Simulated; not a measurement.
# F6NaGdRb2, r2SCAN +U: a self-consistent calculation at fixed positions

Program: an electronic-structure code (development build), plane waves with its own PAW datasets. The cell is a known structure type with other elements put in, at an estimated volume. It was generated, and needn't be a real material.

## Input

Lengths are in Å, energies in eV and positions fractional. Keys for the starting density, mixing and convergence are left out.

```yaml
crystal:
  lattice:
    - [0.0, 4.406359, 4.406359]
    - [4.406359, 0.0, 4.406359]
    - [4.406359, 4.406359, 0.0]
  atoms:
    - { symbol: F, position: [0.756, 0.244, 0.244] }
    - { symbol: F, position: [0.244, 0.756, 0.244] }
    - { symbol: F, position: [0.244, 0.756, 0.756] }
    - { symbol: F, position: [0.756, 0.244, 0.756] }
    - { symbol: F, position: [0.244, 0.244, 0.756] }
    - { symbol: F, position: [0.756, 0.756, 0.244] }
    - { symbol: Na, position: [0.5, 0.5, 0.5] }
    - { symbol: Gd, position: [0.0, 0.0, 0.0] }
    - { symbol: Rb, position: [0.25, 0.25, 0.25] }
    - { symbol: Rb, position: [0.75, 0.75, 0.75] }
kpoints:
  mp_grid: { grid: [4, 4, 4], shift: [0.0, 0.0, 0.0] }
magnetization:
  spin_polarized: true
scf:
  occupations: { method: fermi_dirac }
hamiltonian:
  pseudopotentials: { kind: paw }
  xc: r2scan
  hubbard:
    projectors: all-electron-ortho-atomic
    sites:
      - { species: Gd, l: f, u_eff: 4.56 }
      - { species: F, l: p, u_eff: 0.0 }
    v: [{ species: [Gd, F], l: [f, p], v: 0.28, r_cut: 2.58 }]
basis:
  ecutwfc: 500
```

## Result

- Free energy: -22266.9293 eV per cell, -2226.6929 eV per atom (its zero depends on the PAW datasets)
- Energy extrapolated to zero smearing: -22266.9293 eV per cell
- Valence electrons: 87
- k-points at the start of the run: 36 (the crystal's symmetry wasn't imposed)
- Spin: collinear
- Total spin moment of the cell: about 7.0 μB

Electrons near each atom are the smooth valence density's integral over a sphere (radii in Å: F 0.96, Na 1.40, Gd 1.40, Rb 1.40). The spheres may overlap, only waves up to 11 Å⁻¹ are summed, and the values aren't ionic charges. The spin moments are the program's own, from other spheres that don't overlap.

| Atom | Electrons | Spin moment, μB |
|---|---|---|
| F 1 | 6.76 | 0.00 |
| F 2 | 6.76 | 0.00 |
| F 3 | 6.76 | 0.00 |
| F 4 | 6.76 | 0.00 |
| F 5 | 6.76 | 0.00 |
| F 6 | 6.76 | 0.00 |
| Na 7 | 8.49 | 0.00 |
| Gd 8 | 16.03 | 6.82 |
| Rb 9 | 7.46 | 0.00 |
| Rb 10 | 7.46 | 0.00 |

Long-wave Fourier components of the smooth valence density, as the integral over the cell of the density times exp(-iG·r), in electrons:

| h k l | d, Å | Re | Im |
|---|---|---|---|
| 0 0 1 | 5.088 | 7.84 | 0.00 |
| 0 1 0 | 5.088 | 7.84 | 0.00 |
| 1 0 0 | 5.088 | 7.84 | 0.00 |
| 1 1 1 | 5.088 | 7.84 | 0.00 |
| 0 1 1 | 4.406 | 21.8 | 0.00 |
| 1 0 1 | 4.406 | 21.8 | 0.00 |
| 1 1 0 | 4.406 | 21.8 | 0.00 |
| 0 1 -1 | 3.116 | 15.0 | 0.00 |
| 1 0 -1 | 3.116 | 15.0 | 0.00 |
| 1 1 2 | 3.116 | 15.0 | 0.00 |
| 1 -1 0 | 3.116 | 15.0 | 0.00 |
| 1 2 1 | 3.116 | 15.0 | 0.00 |
| 2 1 1 | 3.116 | 15.0 | 0.00 |
| 0 1 2 | 2.657 | 2.65 | 0.00 |

This state isn't known to be the ground state.
